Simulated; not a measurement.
# SiCaO4Li2, a composed functional: a self-consistent calculation at fixed positions

Program: an electronic-structure code (development build), plane waves with its own PAW datasets. The cell matches entry 1529968 of the Crystallography Open Database, at 0.986 times its volume per atom.

## Input

Lengths are in Å, energies in eV and positions fractional. Keys for the starting density, mixing and convergence are left out.

```yaml
crystal:
  lattice:
    - [-2.511988, 2.511988, 3.228206]
    - [2.511988, -2.511988, 3.228206]
    - [2.511988, 2.511988, -3.228206]
  atoms:
    - { symbol: Si, position: [0.0, 0.0, 0.0] }
    - { symbol: Ca, position: [0.5, 0.5, 0.0] }
    - { symbol: O, position: [0.331, 0.331, 0.378] }
    - { symbol: O, position: [0.669, 0.047, 0.0] }
    - { symbol: O, position: [0.953, 0.953, 0.622] }
    - { symbol: O, position: [0.047, 0.669, 0.0] }
    - { symbol: Li, position: [0.75, 0.25, 0.5] }
    - { symbol: Li, position: [0.25, 0.75, 0.5] }
kpoints:
  mp_grid: { grid: [3, 3, 3], shift: [0, 0, 0] }
magnetization:
  spin_polarized: false
scf:
  occupations: { method: fermi_dirac }
hamiltonian:
  pseudopotentials: { kind: paw }
  xc:
    exchange: pbe
    correlation: pbe
    exx: [{ coeff: 0.158, omega: 0.996 }, { coeff: 0.13 }]
basis:
  ecutwfc: 420
```

## Result

The hybrid ran on the mesh above. Its free energy and density were then corrected to a 5×5×5 mesh, by adding the change that a PBE run showed between the two meshes.

- Free energy: -5144.1653 eV per cell, -643.0207 eV per atom (its zero depends on the PAW datasets)
- Valence electrons: 44
- k-points at the start of the run: 6
- Spin: not polarised

Electrons near each atom are the smooth valence density's integral over a sphere (radii in Å: Si 1.40, Ca 1.40, O 0.95, Li 1.40). The spheres may overlap, only waves up to 11 Å⁻¹ are summed, and the values aren't ionic charges.

| Atom | Electrons |
|---|---|
| Si 1 | 7.42 |
| Ca 2 | 8.50 |
| O 3 | 5.88 |
| O 4 | 5.88 |
| O 5 | 5.88 |
| O 6 | 5.88 |
| Li 7 | 3.79 |
| Li 8 | 3.79 |

Long-wave Fourier components of the smooth valence density, as its integral over the cell times exp(-iG·r), in electrons:

| h k l | d, Å | Re | Im |
|---|---|---|---|
| 0 1 0 | 3.965 | -0.21 | 0.00 |
| 0 1 -1 | 3.965 | -0.21 | 0.00 |
| 1 0 0 | 3.965 | -0.21 | 0.00 |
| 1 0 -1 | 3.965 | -0.21 | 0.00 |
| 0 0 1 | 3.553 | 6.50 | 0.00 |
| 1 -1 0 | 3.553 | 6.50 | 0.00 |
| 1 1 -1 | 3.228 | -0.96 | 0.00 |
| 1 -1 1 | 2.512 | -2.85 | 0.00 |
| 1 -1 -1 | 2.512 | -2.85 | 0.00 |
| 0 2 -1 | 2.389 | 7.86 | -12.9 |
| 1 1 0 | 2.389 | 7.86 | 12.9 |
| 1 1 -2 | 2.389 | 7.86 | 12.9 |
| 2 0 -1 | 2.389 | 7.86 | -12.9 |
| 0 1 1 | 2.122 | -6.02 | 6.70 |

This state isn't known to be the ground state.
